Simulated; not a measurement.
# LaAu2Ge2, a composed functional: a self-consistent calculation at fixed positions

Program: an electronic-structure code (development build), plane waves with its own PAW datasets. The cell is a known structure type with other elements put in, then strained and with its atoms displaced. It was generated, and needn't be a real material.

## Input

Lengths are in Å, energies in eV and positions fractional. Keys for the starting density, mixing and convergence are left out.

```yaml
crystal:
  lattice:
    - [-0.00777, 4.340971, 0.116081]
    - [4.472742, -0.00777, 0.069564]
    - [2.152165, 2.03257, -5.355958]
  atoms:
    - { symbol: La, position: [0.051182, 0.034529, 0.950257] }
    - { symbol: Au, position: [0.823017, 0.326683, 0.485771] }
    - { symbol: Au, position: [0.228596, 0.783119, 0.483413] }
    - { symbol: Ge, position: [0.379784, 0.41478, 0.212641] }
    - { symbol: Ge, position: [0.635137, 0.670333, 0.715337] }
kpoints:
  mp_grid: { grid: [3, 3, 2], shift: [0, 0, 0] }
magnetization:
  spin_polarized: false
scf:
  occupations: { method: cold, width: 0.0958 }
hamiltonian:
  pseudopotentials: { kind: paw }
  xc:
    exchange: pbe
    correlation: pbe
    exx: { coeff: 0.457, omega: 0.307 }
basis:
  ecutwfc: 420
```

## Result

The hybrid ran on the mesh above. Its free energy and density were then corrected to a 5×4×4 mesh, by adding the change that a PBE run showed between the two meshes.

- Free energy: -41163.5727 eV per cell, -8232.7145 eV per atom (its zero depends on the PAW datasets)
- Valence electrons: 77
- k-points at the start of the run: 10
- Spin: not polarised

Electrons near each atom are the smooth valence density's integral over a sphere (radii in Å: La 1.40, Au 1.40, Ge 1.40). The spheres may overlap, only waves up to 11 Å⁻¹ are summed, and the values aren't ionic charges.

| Atom | Electrons |
|---|---|
| La 1 | 8.08 |
| Au 2 | 18.13 |
| Au 3 | 18.10 |
| Ge 4 | 13.00 |
| Ge 5 | 13.17 |

Long-wave Fourier components of the smooth valence density, as its integral over the cell times exp(-iG·r), in electrons:

| h k l | d, Å | Re | Im |
|---|---|---|---|
| 0 0 1 | 5.441 | -24.8 | -0.71 |
| 0 1 0 | 4.181 | -12.9 | 4.19 |
| 1 0 0 | 4.102 | -1.53 | -2.58 |
| 0 1 1 | 4.092 | -6.26 | 0.24 |
| 1 0 1 | 3.959 | -18.5 | -2.34 |
| 1 -1 0 | 3.120 | -0.29 | -0.50 |
| 1 1 1 | 3.106 | 3.47 | 6.13 |
| 0 1 -1 | 2.860 | 17.5 | -9.41 |
| 1 0 -1 | 2.856 | 9.53 | -4.11 |
| 0 1 2 | 2.776 | 12.1 | 4.15 |
| 1 1 0 | 2.767 | 19.6 | -11.1 |
| 1 -1 -1 | 2.725 | 24.3 | 0.52 |
| 0 0 2 | 2.721 | 7.12 | -2.01 |
| 1 0 2 | 2.715 | 21.0 | 6.03 |

This state isn't known to be the ground state.
